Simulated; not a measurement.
# CeAu2In, PBE0: a self-consistent calculation at fixed positions

Program: an electronic-structure code (development build), plane waves with its own PAW datasets. The cell matches entry 1510379 of the Crystallography Open Database, at 1.000 times its volume per atom.

## Input

Lengths are in Å, energies in eV and positions fractional. Keys for the starting density, mixing and convergence are left out.

```yaml
crystal:
  lattice:
    - [0.0, 3.5445154, 3.5445154]
    - [3.5445154, 0.0, 3.5445154]
    - [3.5445154, 3.5445154, 0.0]
  atoms:
    - { symbol: Ce, position: [0.0, 0.0, 0.0], spin: 1.0 }
    - { symbol: Au, position: [0.25, 0.25, 0.25] }
    - { symbol: Au, position: [0.75, 0.75, 0.75] }
    - { symbol: In, position: [0.5, 0.5, 0.5] }
kpoints:
  mp_grid: { grid: [5, 5, 5], shift: [0, 0, 0] }
magnetization:
  spin_polarized: true
scf:
  occupations: { method: fermi_dirac }
hamiltonian:
  pseudopotentials: { kind: paw }
  xc: pbe0
basis:
  ecutwfc: 420
```

## Result

- Free energy: -38480.4739 eV per cell, -9620.1185 eV per atom (its zero depends on the PAW datasets)
- Energy extrapolated to zero smearing: -38480.4614 eV per cell
- Valence electrons: 63
- k-points at the start of the run: 10
- Spin: collinear
- Total spin moment of the cell: about 1.2 μB

Electrons near each atom are the smooth valence density's integral over a sphere (radii in Å: Ce 1.40, Au 1.40, In 1.40). The spheres may overlap, only waves up to 11 Å⁻¹ are summed, and the values aren't ionic charges. The spin moments are the program's own, from other spheres that don't overlap.

| Atom | Electrons | Spin moment, μB |
|---|---|---|
| Ce 1 | 9.33 | 1.00 |
| Au 2 | 17.90 | 0.01 |
| Au 3 | 17.90 | 0.01 |
| In 4 | 11.42 | 0.01 |

Long-wave Fourier components of the smooth valence density, as its integral over the cell times exp(-iG·r), in electrons:

| h k l | d, Å | Re | Im |
|---|---|---|---|
| 0 1 0 | 4.093 | -2.57 | 0.00 |
| 1 0 0 | 4.093 | -2.57 | 0.00 |
| 0 0 1 | 4.093 | -2.57 | 0.00 |
| 1 1 1 | 4.093 | -2.57 | 0.00 |
| 0 1 1 | 3.545 | -12.3 | 0.00 |
| 1 0 1 | 3.545 | -12.3 | 0.00 |
| 1 1 0 | 3.545 | -12.3 | 0.00 |
| 0 1 -1 | 2.506 | 28.9 | 0.00 |
| 1 0 -1 | 2.506 | 28.9 | 0.00 |
| 1 -1 0 | 2.506 | 28.9 | 0.00 |
| 1 1 2 | 2.506 | 28.9 | 0.00 |
| 1 2 1 | 2.506 | 28.9 | 0.00 |
| 2 1 1 | 2.506 | 28.9 | 0.00 |
| 0 1 2 | 2.137 | -3.21 | 0.00 |

This state isn't known to be the ground state. A hybrid can settle in a wrong state on a partly filled d or f shell, so these values are doubtful.
